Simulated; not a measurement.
# Ti4C2S2, a composed functional: a self-consistent calculation at fixed positions

Program: an electronic-structure code (development build), plane waves with its own PAW datasets. The cell is disordered. It was generated, and needn't be a real material.

## Input

Lengths are in Å, energies in eV and positions fractional. Keys for the starting density, mixing and convergence are left out.

```yaml
crystal:
  lattice:
    - [4.609137, -0.227041, 0.168536]
    - [-1.100885, 4.8556, -0.242149]
    - [-0.471648, -0.60887, 4.630848]
  atoms:
    - { symbol: Ti, position: [0.879347, 0.741578, 0.201882] }
    - { symbol: Ti, position: [0.937876, 0.005926, 0.744669] }
    - { symbol: Ti, position: [0.368315, 0.69106, 0.556815] }
    - { symbol: Ti, position: [0.526124, 0.294709, 0.834658] }
    - { symbol: C, position: [0.347463, 0.086564, 0.387734] }
    - { symbol: C, position: [0.850433, 0.193288, 0.361555] }
    - { symbol: S, position: [0.138992, 0.391824, 0.119867] }
    - { symbol: S, position: [0.444566, 0.879069, 0.058024] }
kpoints:
  mp_grid: { grid: [4, 4, 4], shift: [0.0, 0.5, 0.5] }
magnetization:
  spin_polarized: false
scf:
  occupations: { method: fermi_dirac, width: 0.0974 }
  lower_state_search: "off"
hamiltonian:
  pseudopotentials: { kind: paw }
  xc: { exchange: { rpbe: 0.44, b88: 0.56 }, correlation: pbesol }
basis:
  ecutwfc: 420
```

## Result

- Free energy: -12349.9919 eV per cell, -1543.7490 eV per atom (its zero depends on the PAW datasets)
- Energy extrapolated to zero smearing: -12349.8751 eV per cell
- Valence electrons: 68
- k-points at the start of the run: 32
- Spin: not polarised

Electrons near each atom are the smooth valence density's integral over a sphere (radii in Å: Ti 1.40, C 1.06, S 1.32). The spheres may overlap, only waves up to 11 Å⁻¹ are summed, and the values aren't ionic charges.

| Atom | Electrons |
|---|---|
| Ti 1 | 11.37 |
| Ti 2 | 11.31 |
| Ti 3 | 11.26 |
| Ti 4 | 11.26 |
| C 5 | 3.71 |
| C 6 | 3.56 |
| S 7 | 5.89 |
| S 8 | 5.93 |

Long-wave Fourier components of the smooth valence density, as its integral over the cell times exp(-iG·r), in electrons:

| h k l | d, Å | Re | Im |
|---|---|---|---|
| 0 1 0 | 4.726 | 6.61 | 4.58 |
| 0 0 1 | 4.615 | 0.79 | 3.18 |
| 1 0 0 | 4.422 | -1.25 | 0.14 |
| 1 -1 0 | 3.811 | 5.66 | 0.67 |
| 0 1 -1 | 3.634 | -9.97 | -10.0 |
| 1 0 -1 | 3.373 | 0.07 | 12.6 |
| 0 1 1 | 3.047 | 7.39 | -1.11 |
| 1 0 1 | 3.039 | 2.81 | -1.85 |
| 1 -1 1 | 3.015 | 1.07 | -4.51 |
| 1 -1 -1 | 2.867 | 5.51 | -11.4 |
| 1 1 0 | 2.852 | 7.61 | 8.00 |
| 1 1 -1 | 2.638 | -4.78 | -10.5 |
| 1 -2 0 | 2.383 | 9.64 | 0.24 |
| 0 2 0 | 2.363 | -9.50 | -1.49 |

This state isn't known to be the ground state.
